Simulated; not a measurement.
# PtS12Lu5Li5, PBEsol: a self-consistent calculation at fixed positions

Program: an electronic-structure code (development build), plane waves with its own PAW datasets. The cell is a stack of two films. It was generated, and needn't be a real material.

## Input

Lengths are in Å, energies in eV and positions fractional. Keys for the starting density, mixing and convergence are left out.

```yaml
crystal:
  lattice:
    - [3.622483, -0.045285, 0.061554]
    - [0.101165, -8.188419, -0.196782]
    - [0.272391, 0.389813, 15.13621]
  atoms:
    - { symbol: Pt, position: [0.79497, 0.813761, 0.059873] }
    - { symbol: S, position: [0.278846, 0.01512, 0.072114] }
    - { symbol: S, position: [0.282365, 0.610813, 0.036258] }
    - { symbol: S, position: [0.250061, 0.128678, 0.20299] }
    - { symbol: S, position: [0.780116, 0.3281, 0.373868] }
    - { symbol: S, position: [0.272204, 0.527427, 0.54237] }
    - { symbol: S, position: [0.751671, 0.735102, 0.715008] }
    - { symbol: S, position: [0.253874, 0.927372, 0.885186] }
    - { symbol: S, position: [0.253938, 0.546247, 0.233317] }
    - { symbol: S, position: [0.760732, 0.733598, 0.400395] }
    - { symbol: S, position: [0.291393, 0.954653, 0.571626] }
    - { symbol: S, position: [0.750225, 0.141112, 0.730564] }
    - { symbol: S, position: [0.272091, 0.350978, 0.910132] }
    - { symbol: Lu, position: [0.777046, 0.327058, 0.211806] }
    - { symbol: Lu, position: [0.263712, 0.54202, 0.388121] }
    - { symbol: Lu, position: [0.789318, 0.734838, 0.553468] }
    - { symbol: Lu, position: [0.29281, 0.950094, 0.721698] }
    - { symbol: Lu, position: [0.758963, 0.152162, 0.902331] }
    - { symbol: Li, position: [0.763378, 0.830133, 0.211613] }
    - { symbol: Li, position: [0.262074, 0.036424, 0.390164] }
    - { symbol: Li, position: [0.761011, 0.250324, 0.556027] }
    - { symbol: Li, position: [0.279524, 0.441618, 0.731849] }
    - { symbol: Li, position: [0.762912, 0.648822, 0.896265] }
kpoints:
  mp_grid: { grid: [5, 3, 2], shift: [0.0, 0.0, 0.5] }
magnetization:
  spin_polarized: false
scf:
  occupations: { method: gaussian, width: 0.0174 }
  lower_state_search: "off"
hamiltonian:
  pseudopotentials: { kind: paw }
  xc: pbesol
basis:
  ecutwfc: 420
```

## Result

- Free energy: -97101.5159 eV per cell, -4221.8050 eV per atom (its zero depends on the PAW datasets)
- Energy extrapolated to zero smearing: -97101.5159 eV per cell
- Valence electrons: 230
- k-points at the start of the run: 15
- Spin: not polarised

Electrons near each atom are the smooth valence density's integral over a sphere (radii in Å: Pt 1.40, S 1.32, Lu 1.40, Li 1.40). The spheres may overlap, only waves up to 11 Å⁻¹ are summed, and the values aren't ionic charges.

| Atom | Electrons |
|---|---|
| Pt 1 | 17.03 |
| S 2 | 5.40 |
| S 3 | 5.22 |
| S 4 | 5.64 |
| S 5 | 5.54 |
| S 6 | 5.64 |
| S 7 | 5.56 |
| S 8 | 5.48 |
| S 9 | 5.57 |
| S 10 | 5.71 |
| S 11 | 5.62 |
| S 12 | 5.61 |
| S 13 | 5.47 |
| Lu 14 | 23.27 |
| Lu 15 | 23.62 |
| Lu 16 | 23.46 |
| Lu 17 | 23.62 |
| Lu 18 | 23.17 |
| Li 19 | 2.69 |
| Li 20 | 2.29 |
| Li 21 | 2.33 |
| Li 22 | 2.30 |
| Li 23 | 2.44 |

Long-wave Fourier components of the smooth valence density, as its integral over the cell times exp(-iG·r), in electrons:

| h k l | d, Å | Re | Im |
|---|---|---|---|
| 0 0 1 | 15.115 | -5.37 | 0.99 |
| 0 1 0 | 8.179 | 7.31 | 15.5 |
| 0 0 2 | 7.558 | -1.36 | 1.46 |
| 0 1 -1 | 7.350 | 46.1 | -84.9 |
| 0 1 1 | 7.046 | 16.6 | 20.1 |
| 0 1 -2 | 5.696 | -38.3 | 55.4 |
| 0 1 2 | 5.416 | 20.0 | 16.4 |
| 0 0 3 | 5.038 | -3.38 | 7.01 |
| 0 1 -3 | 4.390 | -32.8 | 23.4 |
| 0 1 3 | 4.196 | 38.3 | 12.5 |
| 0 2 0 | 4.089 | -9.02 | 0.44 |
| 0 2 -1 | 3.998 | -19.9 | -2.62 |
| 0 2 1 | 3.898 | -1.46 | 11.1 |
| 0 0 4 | 3.779 | -2.56 | 20.0 |

This state isn't known to be the ground state.
